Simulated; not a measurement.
# La4H8, LDA: a self-consistent calculation at fixed positions

Program: an electronic-structure code (development build), plane waves with its own PAW datasets. The cell is a known structure type with other elements put in, then strained and with its atoms displaced. It was generated, and needn't be a real material.

## Input

Lengths are in Å, energies in eV and positions fractional. Keys for the starting density, mixing and convergence are left out.

```yaml
crystal:
  lattice:
    - [6.244833, 0.009776, -0.003213]
    - [0.005867, 3.781403, 0.007097]
    - [-0.003648, 0.013425, 7.111022]
  atoms:
    - { symbol: La, position: [0.256555, 0.239784, 0.905701] }
    - { symbol: La, position: [0.260662, 0.701555, 0.402952] }
    - { symbol: La, position: [0.761534, 0.243332, 0.623403] }
    - { symbol: La, position: [0.761933, 0.739517, 0.127507] }
    - { symbol: H, position: [0.612666, 0.232015, 0.974888] }
    - { symbol: H, position: [0.881659, 0.756845, 0.47872] }
    - { symbol: H, position: [0.140661, 0.289817, 0.568301] }
    - { symbol: H, position: [0.339468, 0.824234, 0.041882] }
    - { symbol: H, position: [0.004339, 0.325562, 0.174479] }
    - { symbol: H, position: [0.541098, 0.805273, 0.6553] }
    - { symbol: H, position: [0.503442, 0.284883, 0.341801] }
    - { symbol: H, position: [0.007725, 0.748947, 0.836139] }
kpoints:
  mp_grid: { grid: [3, 5, 3], shift: [0.5, 0.5, 0.0] }
magnetization:
  spin_polarized: false
scf:
  occupations: { method: fermi_dirac }
  lower_state_search: "off"
hamiltonian:
  pseudopotentials: { kind: paw }
  xc: lda
basis:
  ecutwfc: 420
```

## Result

- Free energy: -24434.5530 eV per cell, -2036.2127 eV per atom (its zero depends on the PAW datasets)
- Energy extrapolated to zero smearing: -24434.4467 eV per cell
- Valence electrons: 52
- k-points at the start of the run: 23
- Spin: not polarised

Electrons near each atom are the smooth valence density's integral over a sphere (radii in Å: La 1.40, H 0.66). The spheres may overlap, only waves up to 11 Å⁻¹ are summed, and the values aren't ionic charges.

| Atom | Electrons |
|---|---|
| La 1 | 8.33 |
| La 2 | 8.28 |
| La 3 | 8.27 |
| La 4 | 8.24 |
| H 5 | 0.66 |
| H 6 | 0.66 |
| H 7 | 0.67 |
| H 8 | 0.70 |
| H 9 | 0.63 |
| H 10 | 0.63 |
| H 11 | 0.62 |
| H 12 | 0.60 |

Long-wave Fourier components of the smooth valence density, as its integral over the cell times exp(-iG·r), in electrons:

| h k l | d, Å | Re | Im |
|---|---|---|---|
| 0 0 1 | 7.111 | -0.16 | -0.15 |
| 1 0 0 | 6.245 | 0.43 | -0.11 |
| 1 0 -1 | 4.695 | -0.25 | -0.78 |
| 1 0 1 | 4.690 | -0.36 | -0.29 |
| 0 1 0 | 3.781 | -1.47 | -0.25 |
| 0 0 2 | 3.555 | 5.26 | -1.24 |
| 0 1 1 | 3.344 | 11.6 | 0.83 |
| 0 1 -1 | 3.333 | -8.72 | -2.94 |
| 1 1 0 | 3.239 | -1.13 | 1.30 |
| 1 -1 0 | 3.230 | -0.39 | 0.64 |
| 2 0 0 | 3.122 | -14.2 | 1.58 |
| 1 0 -2 | 3.091 | -15.8 | -1.91 |
| 1 0 2 | 3.088 | 14.9 | -4.32 |
| 1 1 1 | 2.951 | -9.38 | -0.21 |

This state isn't known to be the ground state.
